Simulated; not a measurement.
# KCo2Se2, RPBE: a self-consistent calculation at fixed positions

Program: an electronic-structure code (development build), plane waves with its own PAW datasets. The cell is a known structure type with other elements put in, at an estimated volume. It was generated, and needn't be a real material.

## Input

Lengths are in Å, energies in eV and positions fractional. Keys for the starting density, mixing and convergence are left out.

```yaml
crystal:
  lattice:
    - [0.0, 3.895806, 0.0]
    - [3.895806, 0.0, 0.0]
    - [1.947903, 1.947903, -6.683677]
  atoms:
    - { symbol: K, position: [0.0, 0.0, 0.0] }
    - { symbol: Co, position: [0.75, 0.25, 0.5] }
    - { symbol: Co, position: [0.25, 0.75, 0.5] }
    - { symbol: Se, position: [0.35429, 0.35429, 0.29142] }
    - { symbol: Se, position: [0.64571, 0.64571, 0.70858] }
kpoints:
  mp_grid: { grid: [5, 5, 3], shift: [0.5, 0.5, 0.0] }
magnetization:
  spin_polarized: false
scf:
  occupations: { method: fermi_dirac }
  lower_state_search: "off"
hamiltonian:
  pseudopotentials: { kind: paw }
  xc: rpbe
basis:
  ecutwfc: 420
```

## Result

- Free energy: -22756.4588 eV per cell, -4551.2918 eV per atom (its zero depends on the PAW datasets)
- Energy extrapolated to zero smearing: -22756.3371 eV per cell
- Valence electrons: 75
- k-points at the start of the run: 24
- Spin: not polarised

Electrons near each atom are the smooth valence density's integral over a sphere (radii in Å: K 1.40, Co 1.39, Se 1.40). The spheres may overlap, only waves up to 11 Å⁻¹ are summed, and the values aren't ionic charges.

| Atom | Electrons |
|---|---|
| K 1 | 7.86 |
| Co 2 | 16.75 |
| Co 3 | 16.75 |
| Se 4 | 15.20 |
| Se 5 | 15.20 |

Long-wave Fourier components of the smooth valence density, as its integral over the cell times exp(-iG·r), in electrons:

| h k l | d, Å | Re | Im |
|---|---|---|---|
| 0 0 1 | 6.684 | -31.6 | 0.00 |
| 0 1 0 | 3.740 | -9.03 | 0.00 |
| 1 0 0 | 3.740 | -9.03 | 0.00 |
| 0 1 1 | 3.740 | -9.03 | 0.00 |
| 1 0 1 | 3.740 | -9.03 | 0.00 |
| 0 0 2 | 3.342 | 11.8 | 0.00 |
| 0 1 -1 | 2.933 | 24.6 | 0.00 |
| 1 0 -1 | 2.933 | 24.6 | 0.00 |
| 0 1 2 | 2.933 | 24.6 | 0.00 |
| 1 0 2 | 2.933 | 24.6 | 0.00 |
| 1 1 1 | 2.755 | 1.14 | 0.00 |
| 1 -1 0 | 2.755 | 1.14 | 0.00 |
| 1 1 0 | 2.547 | 22.3 | 0.00 |
| 1 -1 1 | 2.547 | 22.3 | 0.00 |

This state isn't known to be the ground state.
